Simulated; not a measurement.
# Zr2Si4, r2SCAN: a self-consistent calculation at fixed positions

Program: an electronic-structure code (development build), plane waves with its own PAW datasets. The cell matches entry 1010265 of the Crystallography Open Database, at 1.003 times its volume per atom.

## Input

Lengths are in Å, energies in eV and positions fractional. Keys for the starting density, mixing and convergence are left out.

```yaml
crystal:
  lattice:
    - [3.723671, 0.0, 0.0]
    - [1.861836, -7.312209, 0.0]
    - [0.0, 0.0, -3.673622]
  atoms:
    - { symbol: Zr, position: [0.106, 0.788, 0.75] }
    - { symbol: Zr, position: [0.894, 0.212, 0.25] }
    - { symbol: Si, position: [0.75, 0.5, 0.75] }
    - { symbol: Si, position: [0.25, 0.5, 0.25] }
    - { symbol: Si, position: [0.355, 0.29, 0.75] }
    - { symbol: Si, position: [0.645, 0.71, 0.25] }
kpoints:
  mp_grid: { grid: [5, 3, 5], shift: [0.0, 0.5, 0.5] }
magnetization:
  spin_polarized: false
scf:
  occupations: { method: fermi_dirac }
  lower_state_search: "off"
hamiltonian:
  pseudopotentials: { kind: paw }
  xc: r2scan
basis:
  ecutwfc: 500
```

## Result

- Free energy: -10945.4177 eV per cell, -1824.2363 eV per atom (its zero depends on the PAW datasets)
- Energy extrapolated to zero smearing: -10945.3596 eV per cell
- Valence electrons: 40
- k-points at the start of the run: 24
- Spin: not polarised

Electrons near each atom are the smooth valence density's integral over a sphere (radii in Å: Zr 1.40, Si 1.40). The spheres may overlap, only waves up to 11 Å⁻¹ are summed, and the values aren't ionic charges.

| Atom | Electrons |
|---|---|
| Zr 1 | 10.22 |
| Zr 2 | 10.22 |
| Si 3 | 4.06 |
| Si 4 | 4.06 |
| Si 5 | 3.92 |
| Si 6 | 3.92 |

Long-wave Fourier components of the smooth valence density, as its integral over the cell times exp(-iG·r), in electrons:

| h k l | d, Å | Re | Im |
|---|---|---|---|
| 0 1 0 | 7.312 | -3.15 | 0.00 |
| 0 2 0 | 3.656 | -12.7 | 0.00 |
| 1 0 0 | 3.608 | 9.17 | 0.00 |
| 1 1 0 | 3.608 | 9.17 | 0.00 |
| 0 1 1 | 3.283 | -10.0 | 0.00 |
| 0 1 -1 | 3.283 | 10.0 | 0.00 |
| 1 2 0 | 2.959 | -3.12 | 0.00 |
| 1 -1 0 | 2.959 | -3.12 | 0.00 |
| 0 2 1 | 2.591 | -4.82 | 0.00 |
| 0 2 -1 | 2.591 | 4.82 | 0.00 |
| 1 0 1 | 2.574 | 5.72 | 0.00 |
| 1 0 -1 | 2.574 | -5.72 | 0.00 |
| 1 1 1 | 2.574 | -5.72 | 0.00 |
| 1 1 -1 | 2.574 | 5.72 | 0.00 |

This state isn't known to be the ground state.
